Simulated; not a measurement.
# CrO3K, r2SCAN: a self-consistent calculation at fixed positions

Program: an electronic-structure code (development build), plane waves with its own PAW datasets. The cell is a known structure type with other elements put in, at an estimated volume. It was generated, and needn't be a real material.

## Input

Lengths are in Å, energies in eV and positions fractional. Keys for the starting density, mixing and convergence are left out.

```yaml
crystal:
  lattice:
    - [3.69223346, 0.0, 0.0]
    - [0.0, 3.69223346, 0.0]
    - [0.0, 0.0, 3.69223346]
  atoms:
    - { symbol: Cr, position: [0.0, 0.0, 0.0], spin: 1.0 }
    - { symbol: O, position: [0.5, 0.0, 0.0] }
    - { symbol: O, position: [0.0, 0.5, 0.0] }
    - { symbol: O, position: [0.0, 0.0, 0.5] }
    - { symbol: K, position: [0.5, 0.5, 0.5] }
kpoints:
  mp_grid: { grid: [5, 5, 5], shift: [0.5, 0.5, 0.5] }
magnetization:
  spin_polarized: true
scf:
  occupations: { method: gaussian, width: 0.0466 }
hamiltonian:
  pseudopotentials: { kind: paw }
  xc: r2scan
basis:
  ecutwfc: 500
```

## Result

- Free energy: -6632.1402 eV per cell, -1326.4280 eV per atom (its zero depends on the PAW datasets)
- Energy extrapolated to zero smearing: -6632.1391 eV per cell
- Valence electrons: 41
- k-points at the start of the run: 63 (the crystal's symmetry wasn't imposed)
- Spin: collinear
- Total spin moment of the cell: about 0.0 μB

Electrons near each atom are the smooth valence density's integral over a sphere (radii in Å: Cr 1.40, O 0.95, K 1.40). The spheres may overlap, only waves up to 11 Å⁻¹ are summed, and the values aren't ionic charges. The spin moments are the program's own, from other spheres that don't overlap.

| Atom | Electrons | Spin moment, μB |
|---|---|---|
| Cr 1 | 15.32 | 0.04 |
| O 2 | 5.74 | 0.00 |
| O 3 | 5.74 | 0.00 |
| O 4 | 5.74 | 0.00 |
| K 5 | 8.07 | 0.00 |

Long-wave Fourier components of the smooth valence density, as its integral over the cell times exp(-iG·r), in electrons:

| h k l | d, Å | Re | Im |
|---|---|---|---|
| 0 0 1 | 3.692 | 9.24 | 0.00 |
| 0 1 0 | 3.692 | 9.24 | 0.00 |
| 1 0 0 | 3.692 | 9.24 | 0.00 |
| 0 1 1 | 2.611 | 8.61 | 0.00 |
| 0 1 -1 | 2.611 | 8.61 | 0.00 |
| 1 0 1 | 2.611 | 8.61 | 0.00 |
| 1 0 -1 | 2.611 | 8.61 | 0.00 |
| 1 1 0 | 2.611 | 8.61 | 0.00 |
| 1 -1 0 | 2.611 | 8.61 | 0.00 |
| 1 1 1 | 2.132 | -6.24 | 0.00 |
| 1 1 -1 | 2.132 | -6.24 | 0.00 |
| 1 -1 1 | 2.132 | -6.24 | 0.00 |
| 1 -1 -1 | 2.132 | -6.24 | 0.00 |
| 0 0 2 | 1.846 | 16.5 | 0.00 |

This state isn't known to be the ground state.
